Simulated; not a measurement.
# Ho2P2O8, PBE +U: a self-consistent calculation at fixed positions

Program: an electronic-structure code (development build), plane waves with its own PAW datasets. The cell is a slab in vacuum. It was generated, and needn't be a real material.

## Input

Lengths are in Å, energies in eV and positions fractional. Keys for the starting density, mixing and convergence are left out.

```yaml
crystal:
  lattice:
    - [5.751352, 0.0, 0.0]
    - [-1.587499, -5.532318, 0.0]
    - [0.0, 0.0, 19.397992]
  atoms:
    - { symbol: Ho, position: [0.346574, 0.62352, 0.209079], spin: 4.0 }
    - { symbol: Ho, position: [0.198469, 0.813866, 0.028479], spin: -4.0 }
    - { symbol: P, position: [0.011015, 0.0386, 0.145128] }
    - { symbol: P, position: [0.584132, 0.429889, 0.08849] }
    - { symbol: O, position: [0.974311, 0.062827, 0.074847] }
    - { symbol: O, position: [0.848212, 0.513185, 0.050826] }
    - { symbol: O, position: [0.15181, 0.843077, 0.148764] }
    - { symbol: O, position: [0.486524, 0.153786, 0.05351] }
    - { symbol: O, position: [0.619567, 0.351741, 0.166659] }
    - { symbol: O, position: [0.074526, 0.258446, 0.179581] }
    - { symbol: O, position: [0.436395, 0.594868, 0.084453] }
    - { symbol: O, position: [0.724834, 0.937121, 0.182437] }
kpoints:
  mp_grid: { grid: [3, 3, 1], shift: [0.0, 0.0, 0.0] }
magnetization:
  spin_polarized: true
scf:
  occupations: { method: fermi_dirac, width: 0.0145 }
hamiltonian:
  pseudopotentials: { kind: paw }
  xc: pbe
  hubbard:
    sites: [{ species: Ho, l: f, u_eff: 5.27 }]
    projectors: all-electron-ortho-atomic
basis:
  ecutwfc: 420
```

## Result

- Free energy: -28693.3667 eV per cell, -2391.1139 eV per atom (its zero depends on the PAW datasets)
- Energy extrapolated to zero smearing: -28693.3667 eV per cell
- Valence electrons: 100
- k-points at the start of the run: 5
- Spin: collinear
- Total spin moment of the cell: about 0.0 μB

Electrons near each atom are the smooth valence density's integral over a sphere (radii in Å: Ho 1.40, P 1.39, O 0.95). The spheres may overlap, only waves up to 11 Å⁻¹ are summed, and the values aren't ionic charges. The spin moments are the program's own, from other spheres that don't overlap.

| Atom | Electrons | Spin moment, μB |
|---|---|---|
| Ho 1 | 18.65 | 3.79 |
| Ho 2 | 18.72 | -3.91 |
| P 3 | 10.59 | 0.00 |
| P 4 | 8.90 | 0.00 |
| O 5 | 6.05 | 0.00 |
| O 6 | 5.77 | 0.00 |
| O 7 | 5.91 | 0.00 |
| O 8 | 5.74 | 0.00 |
| O 9 | 5.72 | 0.03 |
| O 10 | 6.06 | 0.00 |
| O 11 | 6.00 | 0.00 |
| O 12 | 5.63 | 0.07 |

Long-wave Fourier components of the smooth valence density, as its integral over the cell times exp(-iG·r), in electrons:

| h k l | d, Å | Re | Im |
|---|---|---|---|
| 0 0 1 | 19.398 | 66.2 | -60.6 |
| 0 0 2 | 9.699 | 5.57 | -62.2 |
| 0 0 3 | 6.466 | -16.2 | -21.5 |
| 0 1 0 | 5.532 | -2.50 | 19.4 |
| 1 0 0 | 5.528 | -2.67 | -24.0 |
| 0 1 1 | 5.320 | 12.7 | 19.2 |
| 0 1 -1 | 5.320 | -5.77 | 6.55 |
| 1 0 1 | 5.317 | -10.4 | -9.55 |
| 1 0 -1 | 5.317 | 15.3 | -20.8 |
| 0 0 4 | 4.849 | 6.42 | 0.70 |
| 0 1 2 | 4.806 | 16.9 | 4.56 |
| 0 1 -2 | 4.806 | 5.14 | 3.05 |
| 1 0 2 | 4.803 | 0.02 | -0.99 |
| 1 0 -2 | 4.803 | 18.1 | -3.26 |

This state isn't known to be the ground state. An open f shell has many self-consistent states, and a run often ends in a higher one.
